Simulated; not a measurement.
# Co, PBE: a self-consistent calculation at fixed positions

Program: an electronic-structure code (development build), plane waves with its own PAW datasets. The system is an isolated atom, molecule or cluster in a periodic box.

## Input

Lengths are in Å, energies in eV and positions fractional. Keys for the starting density, mixing and convergence are left out.

```yaml
crystal:
  lattice:
    - [10.583803, 0.0, 0.0]
    - [0.0, 10.583803, 0.0]
    - [0.0, 0.0, 10.583803]
  atoms:
    - { symbol: Co, position: [0.5, 0.5, 0.5], spin: 3.0 }
kpoints:
  mp_grid: { grid: [1, 1, 1], shift: [0.0, 0.0, 0.0] }
magnetization:
  spin_polarized: true
scf:
  occupations: { method: fermi_dirac }
hamiltonian:
  pseudopotentials: { kind: paw }
  xc: pbe
basis:
  ecutwfc: 420
```

## Result

- Free energy: -5121.2050 eV per cell, -5121.2050 eV per atom (its zero depends on the PAW datasets)
- Energy extrapolated to zero smearing: -5121.1237 eV per cell
- Valence electrons: 17
- k-points at the start of the run: 1 (the crystal's symmetry wasn't imposed)
- Spin: collinear
- Total spin moment of the cell: about 3.0 μB

Electrons near each atom are the smooth valence density's integral over a sphere (radii in Å: Co 1.39). The spheres may overlap, only waves up to 11 Å⁻¹ are summed, and the values aren't ionic charges. The spin moments are the program's own, from other spheres that don't overlap.

| Atom | Electrons | Spin moment, μB |
|---|---|---|
| Co 1 | 15.73 | 3.00 |

Long-wave Fourier components of the smooth valence density, as its integral over the cell times exp(-iG·r), in electrons:

| h k l | d, Å | Re | Im |
|---|---|---|---|
| 0 0 1 | 10.584 | -16.5 | 0.00 |
| 0 1 0 | 10.584 | -16.5 | 0.00 |
| 1 0 0 | 10.584 | -16.5 | 0.00 |
| 0 1 1 | 7.484 | 16.0 | 0.00 |
| 0 1 -1 | 7.484 | 16.0 | 0.00 |
| 1 0 1 | 7.484 | 16.0 | 0.00 |
| 1 0 -1 | 7.484 | 16.0 | 0.00 |
| 1 1 0 | 7.484 | 16.0 | 0.00 |
| 1 -1 0 | 7.484 | 16.0 | 0.00 |
| 1 1 1 | 6.111 | -15.5 | 0.00 |
| 1 1 -1 | 6.111 | -15.5 | 0.00 |
| 1 -1 1 | 6.111 | -15.5 | 0.00 |
| 1 -1 -1 | 6.111 | -15.5 | 0.00 |
| 0 0 2 | 5.292 | 15.1 | 0.00 |

This state isn't known to be the ground state.
